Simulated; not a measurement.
# In2Ir3S2, r2SCAN: a self-consistent calculation at fixed positions

Program: an electronic-structure code (development build), plane waves with its own PAW datasets. The cell is a known structure type with other elements put in, at an estimated volume. It was generated, and needn't be a real material.

## Input

Lengths are in Å, energies in eV and positions fractional. Keys for the starting density, mixing and convergence are left out.

```yaml
crystal:
  lattice:
    - [0.0, -3.104754, 4.459496]
    - [2.629811, -1.650318, -4.459496]
    - [2.984008, 1.650318, 4.459496]
  atoms:
    - { symbol: In, position: [0.0, 0.0, 0.0] }
    - { symbol: Ir, position: [0.0, 0.5, 0.5] }
    - { symbol: Ir, position: [0.5, 0.0, 0.5] }
    - { symbol: Ir, position: [0.0, 0.0, 0.5] }
    - { symbol: S, position: [0.721, 0.279, 0.837] }
    - { symbol: S, position: [0.279, 0.721, 0.163] }
    - { symbol: In, position: [0.5, 0.5, 0.5] }
kpoints:
  mp_grid: { grid: [4, 4, 4], shift: [0.0, 0.0, 0.5] }
magnetization:
  spin_polarized: false
scf:
  occupations: { method: fermi_dirac }
  lower_state_search: "off"
hamiltonian:
  pseudopotentials: { kind: paw }
  xc: r2scan
basis:
  ecutwfc: 500
```

## Result

- Free energy: -48883.4669 eV per cell, -6983.3524 eV per atom (its zero depends on the PAW datasets)
- Energy extrapolated to zero smearing: -48883.4074 eV per cell
- Valence electrons: 89
- k-points at the start of the run: 10
- Spin: not polarised

Electrons near each atom are the smooth valence density's integral over a sphere (radii in Å: In 1.40, Ir 1.40, S 1.32). The spheres may overlap, only waves up to 11 Å⁻¹ are summed, and the values aren't ionic charges.

| Atom | Electrons |
|---|---|
| In 1 | 11.48 |
| Ir 2 | 16.54 |
| Ir 3 | 16.54 |
| Ir 4 | 16.54 |
| S 5 | 5.95 |
| S 6 | 5.95 |
| In 7 | 11.63 |

Long-wave Fourier components of the smooth valence density, as its integral over the cell times exp(-iG·r), in electrons:

| h k l | d, Å | Re | Im |
|---|---|---|---|
| 0 0 1 | 4.655 | -36.0 | 0.00 |
| 1 0 0 | 4.460 | 11.7 | 0.00 |
| 0 1 0 | 4.460 | 11.7 | 0.00 |
| 1 -1 1 | 4.460 | 11.7 | 0.00 |
| 0 1 -1 | 3.902 | -0.75 | 0.00 |
| 1 0 1 | 3.902 | -0.75 | 0.00 |
| 1 -1 0 | 3.902 | -0.75 | 0.00 |
| 1 -1 2 | 2.804 | 8.19 | 0.00 |
| 0 1 1 | 2.804 | 8.19 | 0.00 |
| 1 0 -1 | 2.804 | 8.19 | 0.00 |
| 1 1 0 | 2.717 | 8.90 | 0.00 |
| 1 -2 1 | 2.717 | 8.90 | 0.00 |
| 2 -1 1 | 2.717 | 8.90 | 0.00 |
| 0 1 -2 | 2.402 | 4.88 | 0.00 |

This state isn't known to be the ground state.
